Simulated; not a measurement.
# Se8Ag2Bi4, r2SCAN: a self-consistent calculation at fixed positions

Program: an electronic-structure code (development build), plane waves with its own PAW datasets. The cell is a known structure type with other elements put in, then strained and with its atoms displaced. It was generated, and needn't be a real material.

## Input

Lengths are in Å, energies in eV and positions fractional. Keys for the starting density, mixing and convergence are left out.

```yaml
crystal:
  lattice:
    - [7.64505, -0.001466, -0.015935]
    - [-0.000755, 3.988162, 0.024337]
    - [-2.635042, 0.064481, 10.473229]
  atoms:
    - { symbol: Se, position: [0.078819, 0.32864, 0.172019] }
    - { symbol: Se, position: [0.942156, 0.670094, 0.849185] }
    - { symbol: Se, position: [0.186239, 0.202962, 0.677789] }
    - { symbol: Se, position: [0.809576, 0.808505, 0.334256] }
    - { symbol: Se, position: [0.615432, 0.23671, 0.921532] }
    - { symbol: Se, position: [0.385512, 0.70974, 0.141313] }
    - { symbol: Ag, position: [0.022902, 0.348119, 0.440419] }
    - { symbol: Ag, position: [0.937715, 0.784619, 0.558867] }
    - { symbol: Se, position: [0.723253, 0.287795, 0.591039] }
    - { symbol: Se, position: [0.340118, 0.727857, 0.425185] }
    - { symbol: Bi, position: [0.523002, 0.237098, 0.361812] }
    - { symbol: Bi, position: [0.478779, 0.64155, 0.695509] }
    - { symbol: Bi, position: [0.194408, 0.232063, 0.895825] }
    - { symbol: Bi, position: [0.854501, 0.856929, 0.070123] }
kpoints:
  mp_grid: { grid: [3, 5, 2], shift: [0.0, 0.5, 0.5] }
magnetization:
  spin_polarized: false
scf:
  occupations: { method: fermi_dirac }
  lower_state_search: "off"
hamiltonian:
  pseudopotentials: { kind: paw }
  xc: r2scan
basis:
  ecutwfc: 500
```

## Result

- Free energy: -108674.8802 eV per cell, -7762.4914 eV per atom (its zero depends on the PAW datasets)
- Energy extrapolated to zero smearing: -108674.7978 eV per cell
- Valence electrons: 226
- k-points at the start of the run: 15
- Spin: not polarised

Electrons near each atom are the smooth valence density's integral over a sphere (radii in Å: Se 1.40, Ag 1.40, Bi 1.40). The spheres may overlap, only waves up to 11 Å⁻¹ are summed, and the values aren't ionic charges.

| Atom | Electrons |
|---|---|
| Se 1 | 15.03 |
| Se 2 | 15.13 |
| Se 3 | 15.39 |
| Se 4 | 15.25 |
| Se 5 | 15.08 |
| Se 6 | 14.83 |
| Ag 7 | 18.28 |
| Ag 8 | 18.43 |
| Se 9 | 15.20 |
| Se 10 | 15.18 |
| Bi 11 | 12.88 |
| Bi 12 | 12.67 |
| Bi 13 | 12.94 |
| Bi 14 | 12.84 |

Long-wave Fourier components of the smooth valence density, as its integral over the cell times exp(-iG·r), in electrons:

| h k l | d, Å | Re | Im |
|---|---|---|---|
| 0 0 1 | 10.467 | -25.7 | 1.09 |
| 1 0 0 | 7.410 | 25.5 | 3.01 |
| 1 0 -1 | 6.901 | -5.95 | -7.19 |
| 1 0 1 | 5.449 | -8.10 | -2.10 |
| 0 0 2 | 5.234 | 14.9 | 5.92 |
| 1 0 -2 | 4.878 | 18.7 | 20.5 |
| 0 1 0 | 3.988 | -14.2 | -2.41 |
| 1 0 2 | 3.852 | 5.35 | 10.2 |
| 2 0 -1 | 3.799 | -26.2 | -5.29 |
| 0 1 1 | 3.742 | 20.2 | -5.05 |
| 0 1 -1 | 3.712 | -9.09 | -0.86 |
| 2 0 0 | 3.705 | 17.2 | 13.4 |
| 1 1 0 | 3.515 | -12.4 | 9.92 |
| 1 -1 0 | 3.508 | 10.3 | 8.66 |

This state isn't known to be the ground state.
